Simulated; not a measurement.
# P, a composed functional: a self-consistent calculation at fixed positions

Program: an electronic-structure code (development build), plane waves with its own PAW datasets. The system is an isolated atom, molecule or cluster in a periodic box.

## Input

Lengths are in Å, energies in eV and positions fractional. Keys for the starting density, mixing and convergence are left out.

```yaml
crystal:
  lattice:
    - [9.818738, 0.0, 0.0]
    - [0.0, 9.979864, 0.0]
    - [0.0, 0.0, 11.434094]
  atoms:
    - { symbol: P, position: [0.779753, 0.314218, 0.007921] }
kpoints:
  mp_grid: { grid: [1, 1, 1], shift: [0.0, 0.0, 0.0] }
magnetization:
  spin_polarized: false
scf:
  occupations: { method: fermi_dirac }
  lower_state_search: "off"
hamiltonian:
  pseudopotentials: { kind: paw }
  xc: { exchange: slater, correlation: lyp }
basis:
  ecutwfc: 420
```

## Result

- Free energy: -705.5570 eV per cell, -705.5570 eV per atom (its zero depends on the PAW datasets)
- Energy extrapolated to zero smearing: -705.3490 eV per cell
- Valence electrons: 5
- k-points at the start of the run: 1
- Spin: not polarised

Electrons near each atom are the smooth valence density's integral over a sphere (radii in Å: P 1.39). The spheres may overlap, only waves up to 11 Å⁻¹ are summed, and the values aren't ionic charges.

| Atom | Electrons |
|---|---|
| P 1 | 3.66 |

Long-wave Fourier components of the smooth valence density, as its integral over the cell times exp(-iG·r), in electrons:

| h k l | d, Å | Re | Im |
|---|---|---|---|
| 0 0 1 | 11.434 | 4.60 | -0.23 |
| 0 1 0 | 9.980 | -1.76 | -4.13 |
| 1 0 0 | 9.819 | 0.83 | 4.40 |
| 0 1 1 | 7.519 | -1.81 | -3.73 |
| 0 1 -1 | 7.519 | -1.44 | -3.89 |
| 1 0 1 | 7.449 | 0.97 | 4.02 |
| 1 0 -1 | 7.449 | 0.56 | 4.09 |
| 1 1 0 | 6.999 | 3.35 | -2.24 |
| 1 -1 0 | 6.999 | -3.94 | -0.87 |
| 1 1 1 | 5.970 | 2.99 | -2.23 |
| 1 1 -1 | 5.970 | 3.19 | -1.92 |
| 1 -1 1 | 5.970 | -3.67 | -0.62 |
| 1 -1 -1 | 5.970 | -3.59 | -0.98 |
| 0 0 2 | 5.717 | 3.61 | -0.36 |

This state isn't known to be the ground state.
